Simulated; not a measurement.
# O7As2Mg2, r2SCAN: a self-consistent calculation at fixed positions

Program: an electronic-structure code (development build), plane waves with its own PAW datasets. The cell is a slab in vacuum. It was generated, and needn't be a real material.

## Input

Lengths are in Å, energies in eV and positions fractional. Keys for the starting density, mixing and convergence are left out.

```yaml
crystal:
  lattice:
    - [4.685545, 0.0, 0.0]
    - [0.990079, -5.065646, 0.0]
    - [0.0, 0.0, 21.79181638]
  atoms:
    - { symbol: O, position: [0.319987, 0.004145, 0.40992729] }
    - { symbol: O, position: [0.853077, 0.392018, 0.53902329] }
    - { symbol: O, position: [0.7827, 0.82438, 0.45885862] }
    - { symbol: O, position: [0.464743, 0.14251, 0.5699522] }
    - { symbol: As, position: [0.308348, 0.921195, 0.60994532] }
    - { symbol: As, position: [0.984026, 0.614464, 0.50313083] }
    - { symbol: O, position: [0.792701, 0.360822, 0.41081335] }
    - { symbol: O, position: [0.308514, 0.481047, 0.45418996] }
    - { symbol: O, position: [0.158981, 0.778798, 0.55625475] }
    - { symbol: Mg, position: [0.490675, 0.689901, 0.39005468] }
    - { symbol: Mg, position: [0.572184, 0.171014, 0.48376901] }
kpoints:
  mp_grid: { grid: [4, 4, 1], shift: [0.5, 0.0, 0.0] }
magnetization:
  spin_polarized: false
scf:
  occupations: { method: gaussian, width: 0.0174 }
  lower_state_search: "off"
hamiltonian:
  pseudopotentials: { kind: paw }
  xc: r2scan
efield:
  axis: 3
  dipole_correction: true
basis:
  ecutwfc: 500
```

## Result

- Free energy: -17554.5029 eV per cell, -1595.8639 eV per atom (its zero depends on the PAW datasets)
- Energy extrapolated to zero smearing: -17554.5017 eV per cell
- Valence electrons: 92
- k-points at the start of the run: 8
- Spin: not polarised

Electrons near each atom are the smooth valence density's integral over a sphere (radii in Å: O 0.95, As 1.40, Mg 1.40). The spheres may overlap, only waves up to 11 Å⁻¹ are summed, and the values aren't ionic charges.

| Atom | Electrons |
|---|---|
| O 1 | 5.51 |
| O 2 | 5.84 |
| O 3 | 5.91 |
| O 4 | 5.73 |
| As 5 | 15.33 |
| As 6 | 16.74 |
| O 7 | 5.41 |
| O 8 | 5.69 |
| O 9 | 6.01 |
| Mg 10 | 9.87 |
| Mg 11 | 9.75 |

Long-wave Fourier components of the smooth valence density, as the integral over the cell of the density times exp(-iG·r), in electrons:

| h k l | d, Å | Re | Im |
|---|---|---|---|
| 0 0 1 | 21.792 | -82.2 | -1.16 |
| 0 0 2 | 10.896 | 57.0 | 2.45 |
| 0 0 3 | 7.264 | -26.5 | -3.64 |
| 0 0 4 | 5.448 | 1.59 | 4.10 |
| 0 1 0 | 5.066 | 1.79 | 11.6 |
| 0 1 1 | 4.934 | 0.22 | -0.51 |
| 0 1 -1 | 4.934 | 0.84 | -18.0 |
| 1 0 0 | 4.598 | -8.74 | -7.81 |
| 0 1 2 | 4.593 | -5.83 | -9.79 |
| 0 1 -2 | 4.593 | -6.71 | 16.7 |
| 1 0 1 | 4.499 | 13.7 | 8.40 |
| 1 0 -1 | 4.499 | -2.77 | 1.23 |
| 0 0 5 | 4.358 | 10.7 | -3.45 |
| 1 0 2 | 4.237 | -9.99 | -3.51 |

This state isn't known to be the ground state.
